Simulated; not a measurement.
# BLi2F6, a composed functional: a self-consistent calculation at fixed positions

Program: an electronic-structure code (development build), plane waves with its own PAW datasets. The cell is a known structure type with other elements put in, then strained and with its atoms displaced. It was generated, and needn't be a real material.

## Input

Lengths are in Å, energies in eV and positions fractional. Keys for the starting density, mixing and convergence are left out.

```yaml
crystal:
  lattice:
    - [2.342788, 4.204002, -0.077038]
    - [-2.443344, 4.262058, 0.000261]
    - [-0.072174, -0.041388, 4.538811]
  atoms:
    - { symbol: B, position: [0.972237, 0.98537, 0.050445] }
    - { symbol: Li, position: [0.365995, 0.238737, 0.478387] }
    - { symbol: Li, position: [0.65782, 0.70002, 0.520821] }
    - { symbol: F, position: [0.973698, 0.368442, 0.283357] }
    - { symbol: F, position: [0.647355, 0.024406, 0.251678] }
    - { symbol: F, position: [0.385665, 0.63925, 0.290827] }
    - { symbol: F, position: [0.723814, 0.273649, 0.718636] }
    - { symbol: F, position: [0.300856, 0.035303, 0.711208] }
    - { symbol: F, position: [0.038631, 0.632526, 0.743426] }
kpoints:
  mp_grid: { grid: [5, 4, 4], shift: [0.0, 0.0, 0.0] }
magnetization:
  spin_polarized: false
scf:
  occupations: { method: fermi_dirac }
  lower_state_search: "off"
hamiltonian:
  pseudopotentials: { kind: paw }
  xc:
    exchange: { pbe: { weight: 1.0, kappa: 1.151, mu: 0.2239 } }
    correlation: lda
basis:
  ecutwfc: 420
```

## Result

- Free energy: -5490.0664 eV per cell, -610.0074 eV per atom (its zero depends on the PAW datasets)
- Energy extrapolated to zero smearing: -5489.9416 eV per cell
- Valence electrons: 51
- k-points at the start of the run: 42
- Spin: not polarised

Electrons near each atom are the smooth valence density's integral over a sphere (radii in Å: B 1.15, Li 1.40, F 0.96). The spheres may overlap, only waves up to 11 Å⁻¹ are summed, and the values aren't ionic charges.

| Atom | Electrons |
|---|---|
| B 1 | 1.80 |
| Li 2 | 5.85 |
| Li 3 | 4.21 |
| F 4 | 6.60 |
| F 5 | 6.71 |
| F 6 | 6.59 |
| F 7 | 6.57 |
| F 8 | 6.64 |
| F 9 | 6.57 |

Long-wave Fourier components of the smooth valence density, as its integral over the cell times exp(-iG·r), in electrons:

| h k l | d, Å | Re | Im |
|---|---|---|---|
| 0 0 1 | 4.537 | -8.87 | -0.46 |
| 1 1 0 | 4.232 | -1.82 | -0.44 |
| 0 1 0 | 4.208 | -0.13 | -3.63 |
| 1 0 0 | 4.121 | -0.43 | 1.02 |
| 1 1 -1 | 3.124 | 2.91 | 2.57 |
| 0 1 1 | 3.115 | 3.16 | 3.13 |
| 1 0 -1 | 3.108 | 0.89 | -3.59 |
| 1 1 1 | 3.066 | 2.08 | 2.67 |
| 0 1 -1 | 3.056 | 0.59 | -0.87 |
| 1 0 1 | 2.996 | 5.87 | 5.43 |
| 1 2 0 | 2.456 | -7.69 | 1.64 |
| 2 1 0 | 2.404 | -9.19 | 2.04 |
| 1 -1 0 | 2.392 | -12.7 | 1.47 |
| 0 0 2 | 2.268 | -21.6 | -0.32 |

This state isn't known to be the ground state.
